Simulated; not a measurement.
# O4Rh2, a composed functional: a self-consistent calculation at fixed positions

Program: an electronic-structure code (development build), plane waves with its own PAW datasets. The cell matches entry 1538934 of the Crystallography Open Database, at 0.978 times its volume per atom.

## Input

Lengths are in Å, energies in eV and positions fractional. Keys for the starting density, mixing and convergence are left out.

```yaml
crystal:
  lattice:
    - [4.455911, 0.0, 0.0]
    - [0.0, 4.455911, 0.0]
    - [0.0, 0.0, 3.067223]
  atoms:
    - { symbol: O, position: [0.307, 0.307, 0.0], spin: 0.0 }
    - { symbol: O, position: [0.193, 0.807, 0.5], spin: 0.0 }
    - { symbol: O, position: [0.693, 0.693, 0.0], spin: 0.0 }
    - { symbol: O, position: [0.807, 0.193, 0.5], spin: 0.0 }
    - { symbol: Rh, position: [0.0, 0.0, 0.0], spin: 1.0 }
    - { symbol: Rh, position: [0.5, 0.5, 0.5], spin: 1.0 }
kpoints:
  mp_grid: { grid: [4, 4, 6], shift: [0, 0, 0] }
magnetization:
  spin_polarized: true
scf:
  occupations: { method: fermi_dirac }
hamiltonian:
  pseudopotentials: { kind: paw }
  xc: { preset: r2scan0, exx: 0.101 }
basis:
  ecutwfc: 500
```

## Result

- Free energy: -15097.9841 eV per cell, -2516.3307 eV per atom (its zero depends on the PAW datasets)
- Energy extrapolated to zero smearing: -15097.9716 eV per cell
- Valence electrons: 58
- k-points at the start of the run: 24
- Spin: collinear
- Total spin moment of the cell: about 2.0 μB

Electrons near each atom are the smooth valence density's integral over a sphere (radii in Å: O 0.95, Rh 1.40). The spheres may overlap, only waves up to 11 Å⁻¹ are summed, and the values aren't ionic charges. The spin moments are the program's own, from other spheres that don't overlap.

| Atom | Electrons | Spin moment, μB |
|---|---|---|
| O 1 | 5.77 | 0.21 |
| O 2 | 5.77 | 0.21 |
| O 3 | 5.77 | 0.21 |
| O 4 | 5.77 | 0.21 |
| Rh 5 | 17.09 | 0.46 |
| Rh 6 | 17.09 | 0.46 |

Long-wave Fourier components of the smooth valence density, as its integral over the cell times exp(-iG·r), in electrons:

| h k l | d, Å | Re | Im |
|---|---|---|---|
| 1 1 0 | 3.151 | 23.9 | 0.00 |
| 1 -1 0 | 3.151 | 23.9 | 0.00 |
| 0 1 1 | 2.526 | 12.4 | 0.00 |
| 0 1 -1 | 2.526 | 12.4 | 0.00 |
| 1 0 1 | 2.526 | 12.4 | 0.00 |
| 1 0 -1 | 2.526 | 12.4 | 0.00 |
| 0 2 0 | 2.228 | 5.20 | 0.00 |
| 2 0 0 | 2.228 | 5.20 | 0.00 |
| 1 1 1 | 2.198 | -11.8 | 0.00 |
| 1 1 -1 | 2.198 | -11.8 | 0.00 |
| 1 -1 1 | 2.198 | 11.8 | 0.00 |
| 1 -1 -1 | 2.198 | 11.8 | 0.00 |
| 1 2 0 | 1.993 | 7.41 | 0.00 |
| 1 -2 0 | 1.993 | -7.41 | 0.00 |

This state isn't known to be the ground state.
